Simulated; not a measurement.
# Ge9Ru3Tm3, a composed functional: a self-consistent calculation at fixed positions

Program: an electronic-structure code (development build), plane waves with its own PAW datasets. The cell is a known structure type with other elements put in, at an estimated volume. It was generated, and needn't be a real material.

## Input

Lengths are in Å, energies in eV and positions fractional. Keys for the starting density, mixing and convergence are left out.

```yaml
crystal:
  lattice:
    - [6.319918, 0.0, 0.0]
    - [0.0, 6.319918, 0.0]
    - [0.0, 0.0, 6.319918]
  atoms:
    - { symbol: Ge, position: [0.5, 0.5, 0.5] }
    - { symbol: Ge, position: [0.2113, 0.2113, 0.2113] }
    - { symbol: Ge, position: [0.7887, 0.2113, 0.2113] }
    - { symbol: Ge, position: [0.7887, 0.7887, 0.2113] }
    - { symbol: Ge, position: [0.2113, 0.7887, 0.2113] }
    - { symbol: Ge, position: [0.2113, 0.7887, 0.7887] }
    - { symbol: Ge, position: [0.7887, 0.7887, 0.7887] }
    - { symbol: Ge, position: [0.7887, 0.2113, 0.7887] }
    - { symbol: Ge, position: [0.2113, 0.2113, 0.7887] }
    - { symbol: Ru, position: [0.5, 0.0, 0.0] }
    - { symbol: Ru, position: [0.0, 0.5, 0.0] }
    - { symbol: Ru, position: [0.0, 0.0, 0.5] }
    - { symbol: Tm, position: [0.0, 0.5, 0.5] }
    - { symbol: Tm, position: [0.5, 0.0, 0.5] }
    - { symbol: Tm, position: [0.5, 0.5, 0.0] }
kpoints:
  mp_grid: { grid: [3, 3, 3], shift: [0.0, 0.0, 0.0] }
magnetization:
  spin_polarized: false
scf:
  occupations: { method: gaussian, width: 0.015 }
  lower_state_search: "off"
hamiltonian:
  pseudopotentials: { kind: paw }
  xc: { exchange: { slater: 0.15, rpbe: 0.85 }, correlation: lyp }
basis:
  ecutwfc: 420
```

## Result

- Free energy: -94710.9807 eV per cell, -6314.0654 eV per atom (its zero depends on the PAW datasets)
- Energy extrapolated to zero smearing: -94710.9763 eV per cell
- Valence electrons: 243
- k-points at the start of the run: 4
- Spin: not polarised

Electrons near each atom are the smooth valence density's integral over a sphere (radii in Å: Ge 1.40, Ru 1.40, Tm 1.40). The spheres may overlap, only waves up to 11 Å⁻¹ are summed, and the values aren't ionic charges.

| Atom | Electrons |
|---|---|
| Ge 1 | 12.90 |
| Ge 2 | 13.16 |
| Ge 3 | 13.16 |
| Ge 4 | 13.16 |
| Ge 5 | 13.16 |
| Ge 6 | 13.16 |
| Ge 7 | 13.16 |
| Ge 8 | 13.16 |
| Ge 9 | 13.16 |
| Ru 10 | 15.52 |
| Ru 11 | 15.52 |
| Ru 12 | 15.52 |
| Tm 13 | 21.02 |
| Tm 14 | 21.02 |
| Tm 15 | 21.02 |

Long-wave Fourier components of the smooth valence density, as its integral over the cell times exp(-iG·r), in electrons:

| h k l | d, Å | Re | Im |
|---|---|---|---|
| 0 0 1 | 6.320 | 5.09 | 0.00 |
| 0 1 0 | 6.320 | 5.09 | 0.00 |
| 1 0 0 | 6.320 | 5.09 | 0.00 |
| 0 1 1 | 4.469 | -14.7 | 0.00 |
| 0 1 -1 | 4.469 | -14.7 | 0.00 |
| 1 0 1 | 4.469 | -14.7 | 0.00 |
| 1 0 -1 | 4.469 | -14.7 | 0.00 |
| 1 1 0 | 4.469 | -14.7 | 0.00 |
| 1 -1 0 | 4.469 | -14.7 | 0.00 |
| 1 1 1 | 3.649 | 8.87 | 0.00 |
| 1 1 -1 | 3.649 | 8.87 | 0.00 |
| 1 -1 1 | 3.649 | 8.87 | 0.00 |
| 1 -1 -1 | 3.649 | 8.87 | 0.00 |
| 0 0 2 | 3.160 | 18.7 | 0.00 |

This state isn't known to be the ground state.
